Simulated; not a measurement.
# Tm3Hg3, PBE: a self-consistent calculation at fixed positions

Program: an electronic-structure code (development build), plane waves with its own PAW datasets. The cell is a slab in vacuum. It was generated, and needn't be a real material.

## Input

Lengths are in Å, energies in eV and positions fractional. Keys for the starting density, mixing and convergence are left out.

```yaml
crystal:
  lattice:
    - [3.701462, 0.0, 0.0]
    - [-0.003176, -3.76445, 0.0]
    - [0.0, 0.0, 26.47163227]
  atoms:
    - { symbol: Tm, position: [0.559508, 0.537416, 0.38658701] }
    - { symbol: Tm, position: [0.536861, 0.52219, 0.53449916] }
    - { symbol: Tm, position: [0.436919, 0.574802, 0.67890155] }
    - { symbol: Hg, position: [0.940215, 0.025467, 0.32109845] }
    - { symbol: Hg, position: [0.105388, 0.014327, 0.44764112] }
    - { symbol: Hg, position: [0.129879, 0.953555, 0.60646791] }
kpoints:
  mp_grid: { grid: [5, 5, 1], shift: [0.5, 0.0, 0.0] }
magnetization:
  spin_polarized: false
scf:
  occupations: { method: fermi_dirac }
  lower_state_search: "off"
hamiltonian:
  pseudopotentials: { kind: paw }
  xc: pbe
efield:
  axis: 3
  dipole_correction: true
  amplitude: 0.201
basis:
  ecutwfc: 420
```

## Result

- Free energy: -80175.6760 eV per cell, -13362.6127 eV per atom (its zero depends on the PAW datasets)
- Energy extrapolated to zero smearing: -80175.1130 eV per cell
- Valence electrons: 129
- k-points at the start of the run: 13
- Spin: not polarised

Electrons near each atom are the smooth valence density's integral over a sphere (radii in Å: Tm 1.40, Hg 1.40). The spheres may overlap, only waves up to 11 Å⁻¹ are summed, and the values aren't ionic charges.

| Atom | Electrons |
|---|---|
| Tm 1 | 20.94 |
| Tm 2 | 20.83 |
| Tm 3 | 20.90 |
| Hg 4 | 18.56 |
| Hg 5 | 18.65 |
| Hg 6 | 18.72 |

Long-wave Fourier components of the smooth valence density, as the integral over the cell of the density times exp(-iG·r), in electrons:

| h k l | d, Å | Re | Im |
|---|---|---|---|
| 0 0 1 | 26.472 | -92.4 | -1.47 |
| 0 0 2 | 13.236 | 17.3 | 3.39 |
| 0 0 3 | 8.824 | 31.4 | -4.39 |
| 0 0 4 | 6.618 | -26.5 | 2.25 |
| 0 0 5 | 5.294 | -2.21 | 3.32 |
| 0 0 6 | 4.412 | 11.7 | -9.52 |
| 0 0 7 | 3.782 | 4.89 | 12.2 |
| 0 1 0 | 3.764 | -7.14 | 15.1 |
| 0 1 1 | 3.727 | -4.38 | -25.6 |
| 0 1 -1 | 3.727 | 15.8 | 5.59 |
| 1 0 0 | 3.701 | -14.6 | -10.5 |
| 1 0 1 | 3.666 | 29.3 | -8.46 |
| 1 0 -1 | 3.666 | -6.36 | 25.6 |
| 0 1 2 | 3.621 | 6.95 | 8.23 |

This state isn't known to be the ground state. Spin polarisation was switched off, and a magnetic state may lie much lower.
